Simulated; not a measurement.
# Si2ThPt2, r2SCAN: a self-consistent calculation at fixed positions

Program: an electronic-structure code (development build), plane waves with its own PAW datasets. The cell is a known structure type with other elements put in, at an estimated volume. It was generated, and needn't be a real material.

## Input

Lengths are in Å, energies in eV and positions fractional. Keys for the starting density, mixing and convergence are left out.

```yaml
crystal:
  lattice:
    - [0.0, 4.263051, 0.0]
    - [4.263051, 0.0, 0.0]
    - [2.131526, 2.131526, -5.17303]
  atoms:
    - { symbol: Si, position: [0.37, 0.37, 0.26] }
    - { symbol: Si, position: [0.63, 0.63, 0.74] }
    - { symbol: Th, position: [0.0, 0.0, 0.0] }
    - { symbol: Pt, position: [0.75, 0.25, 0.5] }
    - { symbol: Pt, position: [0.25, 0.75, 0.5] }
kpoints:
  mp_grid: { grid: [5, 5, 4], shift: [0.5, 0.5, 0.0] }
magnetization:
  spin_polarized: false
scf:
  occupations: { method: fermi_dirac }
  lower_state_search: "off"
hamiltonian:
  pseudopotentials: { kind: paw }
  xc: r2scan
basis:
  ecutwfc: 500
```

## Result

- Free energy: -39601.4652 eV per cell, -7920.2930 eV per atom (its zero depends on the PAW datasets)
- Energy extrapolated to zero smearing: -39601.4272 eV per cell
- Valence electrons: 56
- k-points at the start of the run: 33
- Spin: not polarised

Electrons near each atom are the smooth valence density's integral over a sphere (radii in Å: Si 1.40, Th 1.40, Pt 1.40). The spheres may overlap, only waves up to 11 Å⁻¹ are summed, and the values aren't ionic charges.

| Atom | Electrons |
|---|---|
| Si 1 | 3.67 |
| Si 2 | 3.67 |
| Th 3 | 8.42 |
| Pt 4 | 17.25 |
| Pt 5 | 17.25 |

Long-wave Fourier components of the smooth valence density, as its integral over the cell times exp(-iG·r), in electrons:

| h k l | d, Å | Re | Im |
|---|---|---|---|
| 0 0 1 | 5.173 | -22.6 | 0.00 |
| 0 1 0 | 3.942 | 3.26 | 0.00 |
| 1 0 0 | 3.942 | 3.26 | 0.00 |
| 0 1 1 | 3.942 | 3.26 | 0.00 |
| 1 0 1 | 3.942 | 3.26 | 0.00 |
| 1 1 1 | 3.014 | -16.1 | 0.00 |
| 1 -1 0 | 3.014 | -16.1 | 0.00 |
| 0 1 2 | 2.681 | 3.96 | 0.00 |
| 0 1 -1 | 2.681 | 3.96 | 0.00 |
| 1 0 2 | 2.681 | 3.96 | 0.00 |
| 1 0 -1 | 2.681 | 3.96 | 0.00 |
| 1 1 0 | 2.604 | 21.3 | 0.00 |
| 1 1 2 | 2.604 | 21.3 | 0.00 |
| 1 -1 1 | 2.604 | 21.3 | 0.00 |

This state isn't known to be the ground state.
